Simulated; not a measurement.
# K2GeF6Ga2CdS4, PBE: a self-consistent calculation at fixed positions

Program: an electronic-structure code (development build), plane waves with its own PAW datasets. The cell is a stack of two films. It was generated, and needn't be a real material.

## Input

Lengths are in Å, energies in eV and positions fractional. Keys for the starting density, mixing and convergence are left out.

```yaml
crystal:
  lattice:
    - [5.527373, -0.012228, -0.035382]
    - [2.750046, 6.372706, -0.011024]
    - [-0.055099, 0.009308, 8.652278]
  atoms:
    - { symbol: K, position: [0.828957, 0.610145, 0.049587] }
    - { symbol: K, position: [0.093819, 0.083072, 0.159585] }
    - { symbol: Ge, position: [0.343081, 0.588377, 0.318784] }
    - { symbol: F, position: [0.5662, 0.066361, 0.12185] }
    - { symbol: F, position: [0.489463, 0.746014, 0.344787] }
    - { symbol: F, position: [0.00618, 0.75293, 0.359876] }
    - { symbol: F, position: [0.314503, 0.621528, 0.104846] }
    - { symbol: F, position: [0.629415, 0.378647, 0.293636] }
    - { symbol: F, position: [0.199747, 0.397658, 0.280851] }
    - { symbol: Ga, position: [0.575329, 0.684719, 0.556922] }
    - { symbol: Ga, position: [0.205192, 0.333443, 0.706148] }
    - { symbol: Cd, position: [0.916129, 0.931878, 0.836237] }
    - { symbol: S, position: [0.475529, 0.372126, 0.523557] }
    - { symbol: S, position: [0.159279, 0.00199, 0.628939] }
    - { symbol: S, position: [0.817188, 0.61181, 0.766991] }
    - { symbol: S, position: [0.517272, 0.302264, 0.906671] }
kpoints:
  mp_grid: { grid: [4, 3, 2], shift: [0.5, 0.0, 0.5] }
magnetization:
  spin_polarized: false
scf:
  occupations: { method: fermi_dirac, width: 0.0476 }
  lower_state_search: "off"
hamiltonian:
  pseudopotentials: { kind: paw }
  xc: pbe
basis:
  ecutwfc: 420
```

## Result

- Free energy: -31650.9397 eV per cell, -1978.1837 eV per atom (its zero depends on the PAW datasets)
- Energy extrapolated to zero smearing: -31650.9221 eV per cell
- Valence electrons: 144
- k-points at the start of the run: 12
- Spin: not polarised

Electrons near each atom are the smooth valence density's integral over a sphere (radii in Å: K 1.40, Ge 1.40, F 0.96, Ga 1.40, Cd 1.40, S 1.32). The spheres may overlap, only waves up to 11 Å⁻¹ are summed, and the values aren't ionic charges.

| Atom | Electrons |
|---|---|
| K 1 | 7.96 |
| K 2 | 7.82 |
| Ge 3 | 16.13 |
| F 4 | 6.62 |
| F 5 | 6.91 |
| F 6 | 6.72 |
| F 7 | 6.72 |
| F 8 | 6.84 |
| F 9 | 6.77 |
| Ga 10 | 12.28 |
| Ga 11 | 12.13 |
| Cd 12 | 18.70 |
| S 13 | 5.45 |
| S 14 | 5.27 |
| S 15 | 5.51 |
| S 16 | 5.15 |

Long-wave Fourier components of the smooth valence density, as its integral over the cell times exp(-iG·r), in electrons:

| h k l | d, Å | Re | Im |
|---|---|---|---|
| 0 0 1 | 8.652 | -3.29 | -9.07 |
| 0 1 0 | 6.379 | -16.7 | 16.7 |
| 0 1 1 | 5.139 | 23.9 | 11.3 |
| 0 1 -1 | 5.129 | 10.6 | -26.4 |
| 1 0 0 | 5.080 | -5.11 | -9.90 |
| 1 1 0 | 5.064 | 12.1 | 14.8 |
| 1 0 -1 | 4.405 | 30.6 | -8.62 |
| 1 1 -1 | 4.391 | -1.00 | 29.5 |
| 1 0 1 | 4.357 | 3.03 | 31.3 |
| 1 1 1 | 4.349 | -4.86 | -0.03 |
| 0 0 2 | 4.326 | -25.1 | 5.04 |
| 0 1 2 | 3.584 | -11.2 | 9.40 |
| 0 1 -2 | 3.577 | 14.7 | 11.8 |
| 1 -1 0 | 3.377 | 34.7 | 13.0 |

This state isn't known to be the ground state.
